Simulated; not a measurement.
# Ti2O6Ba2, PBEsol +U: a self-consistent calculation at fixed positions

Program: an electronic-structure code (development build), plane waves with its own PAW datasets. The cell matches entry 1525437 of the Crystallography Open Database, at 1.016 times its volume per atom.

## Input

Lengths are in Å, energies in eV and positions fractional. Keys for the starting density, mixing and convergence are left out.

```yaml
crystal:
  lattice:
    - [4.01225916, 4.01225916, 0.0]
    - [0.0, 4.01225916, 4.04593339]
    - [4.01225916, 0.0, 4.04593339]
  atoms:
    - { symbol: Ti, position: [0.245, 0.255, 0.255], spin: 1.0 }
    - { symbol: Ti, position: [0.745, 0.755, 0.755], spin: 1.0 }
    - { symbol: O, position: [0.0105, 0.9895, 0.4895] }
    - { symbol: O, position: [0.5105, 0.4895, 0.9895] }
    - { symbol: O, position: [0.0105, 0.4895, 0.9895] }
    - { symbol: O, position: [0.5105, 0.9895, 0.4895] }
    - { symbol: O, position: [0.011, 0.489, 0.489] }
    - { symbol: O, position: [0.511, 0.989, 0.989] }
    - { symbol: Ba, position: [0.0, 0.0, 0.0] }
    - { symbol: Ba, position: [0.5, 0.5, 0.5] }
kpoints:
  mp_grid: { grid: [4, 4, 4], shift: [0.0, 0.0, 0.0] }
magnetization:
  spin_polarized: true
scf:
  occupations: { method: fermi_dirac }
  lower_state_search: "off"
hamiltonian:
  pseudopotentials: { kind: paw }
  xc: pbesol
  hubbard:
    projectors: all-electron-ortho-atomic
    sites: [{ species: Ti, l: d, u_eff: 6.8 }]
basis:
  ecutwfc: 420
```

## Result

- Free energy: -20043.2748 eV per cell, -2004.3275 eV per atom (its zero depends on the PAW datasets)
- Energy extrapolated to zero smearing: -20043.2748 eV per cell
- Valence electrons: 80
- k-points at the start of the run: 13
- Spin: collinear, with every site's spin moment under 0.01 μB

Electrons near each atom are the smooth valence density's integral over a sphere (radii in Å: Ti 1.40, O 0.95, Ba 1.40). The spheres may overlap, only waves up to 11 Å⁻¹ are summed, and the values aren't ionic charges.

| Atom | Electrons |
|---|---|
| Ti 1 | 11.52 |
| Ti 2 | 11.52 |
| O 3 | 5.71 |
| O 4 | 5.71 |
| O 5 | 5.71 |
| O 6 | 5.71 |
| O 7 | 5.71 |
| O 8 | 5.71 |
| Ba 9 | 7.44 |
| Ba 10 | 7.44 |

Long-wave Fourier components of the smooth valence density, as its integral over the cell times exp(-iG·r), in electrons:

| h k l | d, Å | Re | Im |
|---|---|---|---|
| 0 1 1 | 4.046 | -16.7 | -0.20 |
| 1 0 1 | 4.012 | -16.8 | 0.00 |
| 1 1 0 | 4.012 | -16.8 | 0.00 |
| 1 0 -1 | 2.849 | 11.0 | 2.11 |
| 1 1 2 | 2.849 | 11.0 | -2.11 |
| 1 2 1 | 2.849 | 11.0 | -2.11 |
| 1 -1 0 | 2.849 | 11.0 | 2.11 |
| 0 1 -1 | 2.837 | 10.8 | 0.00 |
| 2 1 1 | 2.837 | 10.8 | 0.00 |
| 0 0 2 | 2.323 | 14.2 | 3.69 |
| 0 2 0 | 2.323 | 14.2 | 3.69 |
| 2 0 0 | 2.323 | 14.2 | -3.69 |
| 2 2 2 | 2.323 | 14.2 | 3.69 |
| 0 2 2 | 2.023 | 29.3 | 3.76 |

This state isn't known to be the ground state.
